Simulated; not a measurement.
# Zn2CaSb2, PBE with spin-orbit coupling: a self-consistent calculation at fixed positions

Program: an electronic-structure code (development build), plane waves with its own PAW datasets. The cell is strained, with displaced atoms. It was generated, and needn't be a real material.

## Input

Lengths are in Å, energies in eV and positions fractional. Keys for the starting density, mixing and convergence are left out.

```yaml
crystal:
  lattice:
    - [4.238194, -0.010704, -0.003846]
    - [-2.128367, 3.814398, -0.017347]
    - [-0.006465, -0.037397, 7.251572]
  atoms:
    - { symbol: Zn, position: [0.339732, 0.683856, 0.644774] }
    - { symbol: Zn, position: [0.676324, 0.336798, 0.356913] }
    - { symbol: Ca, position: [0.997152, 0.995108, 0.000636] }
    - { symbol: Sb, position: [0.322782, 0.652545, 0.253804] }
    - { symbol: Sb, position: [0.64458, 0.312406, 0.746713] }
kpoints:
  mp_grid: { grid: [5, 5, 3], shift: [0.5, 0.0, 0.0] }
magnetization:
  noncollinear: true
  spin_orbit: true
scf:
  occupations: { method: fermi_dirac }
hamiltonian:
  pseudopotentials: { kind: paw_fr }
  xc: pbe
basis:
  ecutwfc: 420
```

## Result

- Free energy: -21430.7975 eV per cell, -4286.1595 eV per atom (its zero depends on the PAW datasets)
- Energy extrapolated to zero smearing: -21430.7928 eV per cell
- Valence electrons: 64
- k-points at the start of the run: 38
- Spin: spinor wavefunctions, with every site's spin moment under 0.01 μB

Electrons near each atom are the smooth valence density's integral over a sphere (radii in Å: Zn 1.40, Ca 1.40, Sb 1.40). The spheres may overlap, only waves up to 11 Å⁻¹ are summed, and the values aren't ionic charges.

| Atom | Electrons |
|---|---|
| Zn 1 | 11.34 |
| Zn 2 | 11.34 |
| Ca 3 | 8.51 |
| Sb 4 | 13.37 |
| Sb 5 | 13.38 |

Long-wave Fourier components of the smooth valence density, as its integral over the cell times exp(-iG·r), in electrons:

| h k l | d, Å | Re | Im |
|---|---|---|---|
| 0 0 1 | 7.251 | -5.61 | 0.04 |
| 0 1 0 | 3.809 | -12.2 | -0.37 |
| 1 -1 0 | 3.711 | -13.8 | -0.15 |
| 1 0 0 | 3.696 | -13.6 | -0.57 |
| 0 0 2 | 3.626 | -18.4 | 0.06 |
| 0 1 -1 | 3.386 | 6.78 | -2.74 |
| 0 1 1 | 3.358 | 15.9 | 2.55 |
| 1 -1 1 | 3.308 | 17.3 | -0.31 |
| 1 0 -1 | 3.301 | 15.7 | 2.15 |
| 1 -1 -1 | 3.299 | 7.01 | 0.39 |
| 1 0 1 | 3.284 | 7.45 | -2.51 |
| 0 1 -2 | 2.640 | 1.46 | 1.78 |
| 0 1 2 | 2.613 | 26.9 | -0.29 |
| 1 -1 2 | 2.598 | 26.5 | -0.12 |

This state isn't known to be the ground state.
